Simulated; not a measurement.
# F2Ca6N6, r2SCAN: a self-consistent calculation at fixed positions

Program: an electronic-structure code (development build), plane waves with its own PAW datasets. The cell is a slab in vacuum. It was generated, and needn't be a real material.

## Input

Lengths are in Å, energies in eV and positions fractional. Keys for the starting density, mixing and convergence are left out.

```yaml
crystal:
  lattice:
    - [6.467145, 0.0, 0.0]
    - [-1.262601, 6.309992, 0.0]
    - [0.0, 0.0, 12.026351]
  atoms:
    - { symbol: F, position: [0.799556, 0.699824, 0.098584] }
    - { symbol: F, position: [0.18771, 0.298683, 0.298275] }
    - { symbol: Ca, position: [0.394701, 0.096856, 0.100955] }
    - { symbol: Ca, position: [0.600609, 0.896784, 0.302912] }
    - { symbol: Ca, position: [0.897654, 0.169141, 0.100036] }
    - { symbol: Ca, position: [0.087992, 0.837629, 0.302688] }
    - { symbol: Ca, position: [0.321993, 0.591124, 0.110722] }
    - { symbol: Ca, position: [0.67361, 0.390498, 0.304096] }
    - { symbol: "N", position: [0.624876, 0.869007, 0.107459] }
    - { symbol: "N", position: [0.375272, 0.12037, 0.310801] }
    - { symbol: "N", position: [0.32136, 0.566862, 0.297376] }
    - { symbol: "N", position: [0.681482, 0.436948, 0.102689] }
    - { symbol: "N", position: [0.929312, 0.183544, 0.298751] }
    - { symbol: "N", position: [0.074339, 0.829085, 0.104493] }
kpoints:
  mp_grid: { grid: [3, 3, 1], shift: [0.0, 0.0, 0.0] }
magnetization:
  spin_polarized: false
scf:
  occupations: { method: fermi_dirac }
  lower_state_search: "off"
hamiltonian:
  pseudopotentials: { kind: paw }
  xc: r2scan
basis:
  ecutwfc: 500
```

## Result

- Free energy: -14847.9477 eV per cell, -1060.5677 eV per atom (its zero depends on the PAW datasets)
- Energy extrapolated to zero smearing: -14847.9392 eV per cell
- Valence electrons: 104
- k-points at the start of the run: 5
- Spin: not polarised

Electrons near each atom are the smooth valence density's integral over a sphere (radii in Å: F 0.96, Ca 1.40, N 1.02). The spheres may overlap, only waves up to 11 Å⁻¹ are summed, and the values aren't ionic charges.

| Atom | Electrons |
|---|---|
| F 1 | 6.59 |
| F 2 | 6.59 |
| Ca 3 | 8.61 |
| Ca 4 | 8.68 |
| Ca 5 | 8.62 |
| Ca 6 | 8.61 |
| Ca 7 | 8.67 |
| Ca 8 | 8.64 |
| N 9 | 4.72 |
| N 10 | 4.67 |
| N 11 | 4.61 |
| N 12 | 4.61 |
| N 13 | 4.67 |
| N 14 | 4.61 |

Long-wave Fourier components of the smooth valence density, as its integral over the cell times exp(-iG·r), in electrons:

| h k l | d, Å | Re | Im |
|---|---|---|---|
| 0 0 1 | 12.026 | 23.8 | -78.0 |
| 1 0 0 | 6.341 | -5.01 | 0.36 |
| 0 1 0 | 6.310 | 6.81 | -0.52 |
| 0 0 2 | 6.013 | -24.0 | -16.1 |
| 1 0 1 | 5.609 | -2.50 | 8.91 |
| 1 0 -1 | 5.609 | 0.75 | 1.43 |
| 0 1 1 | 5.588 | -0.80 | 0.71 |
| 0 1 -1 | 5.588 | 3.00 | 10.4 |
| 1 -1 0 | 4.989 | 1.88 | 0.37 |
| 1 -1 1 | 4.608 | 2.19 | -2.12 |
| 1 -1 -1 | 4.608 | -0.30 | 0.66 |
| 1 0 2 | 4.363 | 7.07 | 5.94 |
| 1 0 -2 | 4.363 | -5.09 | 4.50 |
| 0 1 2 | 4.353 | 6.81 | 4.62 |

This state isn't known to be the ground state.
